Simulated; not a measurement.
# Ca2H2Si2, a composed functional: a self-consistent calculation at fixed positions

Program: an electronic-structure code (development build), plane waves with its own PAW datasets. The cell is a known structure type with other elements put in, then strained and with its atoms displaced. It was generated, and needn't be a real material.

## Input

Lengths are in Å, energies in eV and positions fractional. Keys for the starting density, mixing and convergence are left out.

```yaml
crystal:
  lattice:
    - [3.595642, 0.000599, -0.000635]
    - [0.000599, 3.603563, 4.1e-05]
    - [-0.001395, 9.1e-05, 7.903065]
  atoms:
    - { symbol: Ca, position: [0.966547, 0.537753, 0.165663] }
    - { symbol: Ca, position: [0.542122, 0.006808, 0.837284] }
    - { symbol: H, position: [0.026733, 0.000739, 0.994248] }
    - { symbol: H, position: [0.504768, 0.483893, 0.007488] }
    - { symbol: Si, position: [0.998228, 0.497601, 0.671108] }
    - { symbol: Si, position: [0.49549, 0.980048, 0.330128] }
kpoints:
  mp_grid: { grid: [5, 5, 3], shift: [0.5, 0.0, 0.0] }
magnetization:
  spin_polarized: false
scf:
  occupations: { method: fermi_dirac }
  lower_state_search: "off"
hamiltonian:
  pseudopotentials: { kind: paw }
  xc: { exchange: { rpw86: 0.17, pbe: 0.83 }, correlation: pbe }
basis:
  ecutwfc: 420
```

## Result

- Free energy: -4946.0872 eV per cell, -824.3479 eV per atom (its zero depends on the PAW datasets)
- Energy extrapolated to zero smearing: -4946.0381 eV per cell
- Valence electrons: 30
- k-points at the start of the run: 38
- Spin: not polarised

Electrons near each atom are the smooth valence density's integral over a sphere (radii in Å: Ca 1.40, H 0.66, Si 1.40). The spheres may overlap, only waves up to 11 Å⁻¹ are summed, and the values aren't ionic charges.

| Atom | Electrons |
|---|---|
| Ca 1 | 8.70 |
| Ca 2 | 8.68 |
| H 3 | 0.68 |
| H 4 | 0.68 |
| Si 5 | 2.88 |
| Si 6 | 2.89 |

Long-wave Fourier components of the smooth valence density, as its integral over the cell times exp(-iG·r), in electrons:

| h k l | d, Å | Re | Im |
|---|---|---|---|
| 0 0 1 | 7.903 | 7.98 | -0.08 |
| 0 0 2 | 3.951 | -6.84 | 0.12 |
| 0 1 0 | 3.604 | 0.17 | 1.35 |
| 1 0 0 | 3.596 | 0.07 | 2.93 |
| 0 1 1 | 3.279 | 1.80 | 8.50 |
| 0 1 -1 | 3.279 | -1.45 | -7.64 |
| 1 0 -1 | 3.273 | 0.25 | 9.14 |
| 1 0 1 | 3.272 | -0.36 | -6.42 |
| 0 1 2 | 2.663 | 1.25 | 9.35 |
| 0 1 -2 | 2.663 | -1.02 | -10.6 |
| 1 0 -2 | 2.660 | 0.02 | 8.37 |
| 1 0 2 | 2.659 | -0.43 | -10.8 |
| 0 0 3 | 2.634 | -7.29 | 0.25 |
| 1 1 0 | 2.546 | -8.93 | 1.41 |

This state isn't known to be the ground state.
